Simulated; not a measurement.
# La4Pb2Zn10, revPBE: a self-consistent calculation at fixed positions

Program: an electronic-structure code (development build), plane waves with its own PAW datasets. The cell is strained, with displaced atoms. It was generated, and needn't be a real material.

## Input

Lengths are in Å, energies in eV and positions fractional. Keys for the starting density, mixing and convergence are left out.

```yaml
crystal:
  lattice:
    - [4.519489, 0.013956, -0.008334]
    - [2.23395, -8.265854, 0.016444]
    - [0.016782, 0.022456, -8.920754]
  atoms:
    - { symbol: La, position: [0.787608, 0.433346, 0.745601] }
    - { symbol: La, position: [0.194502, 0.646574, 0.284735] }
    - { symbol: La, position: [0.991104, 0.990531, 0.000844] }
    - { symbol: La, position: [0.013996, 0.035691, 0.508511] }
    - { symbol: Pb, position: [0.41859, 0.085216, 0.769568] }
    - { symbol: Pb, position: [0.514119, 0.900542, 0.259874] }
    - { symbol: Zn, position: [0.184838, 0.627036, 0.909149] }
    - { symbol: Zn, position: [0.870323, 0.372275, 0.385895] }
    - { symbol: Zn, position: [0.791362, 0.386072, 0.102673] }
    - { symbol: Zn, position: [0.205815, 0.622451, 0.60585] }
    - { symbol: Zn, position: [0.34982, 0.304187, 0.967382] }
    - { symbol: Zn, position: [0.683146, 0.71064, 0.479049] }
    - { symbol: Zn, position: [0.644251, 0.667383, 0.020969] }
    - { symbol: Zn, position: [0.313742, 0.334763, 0.508919] }
    - { symbol: Zn, position: [0.602443, 0.821431, 0.772966] }
    - { symbol: Zn, position: [0.385513, 0.189744, 0.237071] }
kpoints:
  mp_grid: { grid: [4, 2, 2], shift: [0.0, 0.0, 0.5] }
magnetization:
  spin_polarized: false
scf:
  occupations: { method: gaussian, width: 0.0863 }
  lower_state_search: "off"
hamiltonian:
  pseudopotentials: { kind: paw }
  xc: revpbe
basis:
  ecutwfc: 420
```

## Result

- Free energy: -82092.9351 eV per cell, -5130.8084 eV per atom (its zero depends on the PAW datasets)
- Energy extrapolated to zero smearing: -82092.9201 eV per cell
- Valence electrons: 192
- k-points at the start of the run: 8
- Spin: not polarised

Electrons near each atom are the smooth valence density's integral over a sphere (radii in Å: La 1.40, Pb 1.40, Zn 1.40). The spheres may overlap, only waves up to 11 Å⁻¹ are summed, and the values aren't ionic charges.

| Atom | Electrons |
|---|---|
| La 1 | 8.32 |
| La 2 | 8.35 |
| La 3 | 8.21 |
| La 4 | 8.25 |
| Pb 5 | 12.52 |
| Pb 6 | 12.47 |
| Zn 7 | 11.38 |
| Zn 8 | 11.41 |
| Zn 9 | 11.31 |
| Zn 10 | 11.42 |
| Zn 11 | 11.42 |
| Zn 12 | 11.48 |
| Zn 13 | 11.47 |
| Zn 14 | 11.43 |
| Zn 15 | 11.60 |
| Zn 16 | 11.37 |

Long-wave Fourier components of the smooth valence density, as its integral over the cell times exp(-iG·r), in electrons:

| h k l | d, Å | Re | Im |
|---|---|---|---|
| 0 0 1 | 8.921 | 1.94 | -0.66 |
| 0 1 0 | 8.273 | -15.9 | 3.57 |
| 0 1 -1 | 6.081 | 11.2 | -0.43 |
| 0 1 1 | 6.051 | -8.61 | -0.72 |
| 0 0 2 | 4.460 | 10.1 | 9.27 |
| 1 0 0 | 4.367 | -21.5 | -6.86 |
| 1 1 0 | 4.353 | -29.1 | -7.28 |
| 0 2 0 | 4.136 | -16.1 | -0.20 |
| 0 1 -2 | 3.934 | -22.9 | -3.39 |
| 1 0 1 | 3.929 | -0.89 | 1.95 |
| 0 1 2 | 3.918 | -27.3 | 1.70 |
| 1 1 1 | 3.915 | -7.49 | -1.11 |
| 1 0 -1 | 3.914 | -15.5 | 5.27 |
| 1 1 -1 | 3.909 | 15.0 | 0.89 |

This state isn't known to be the ground state.
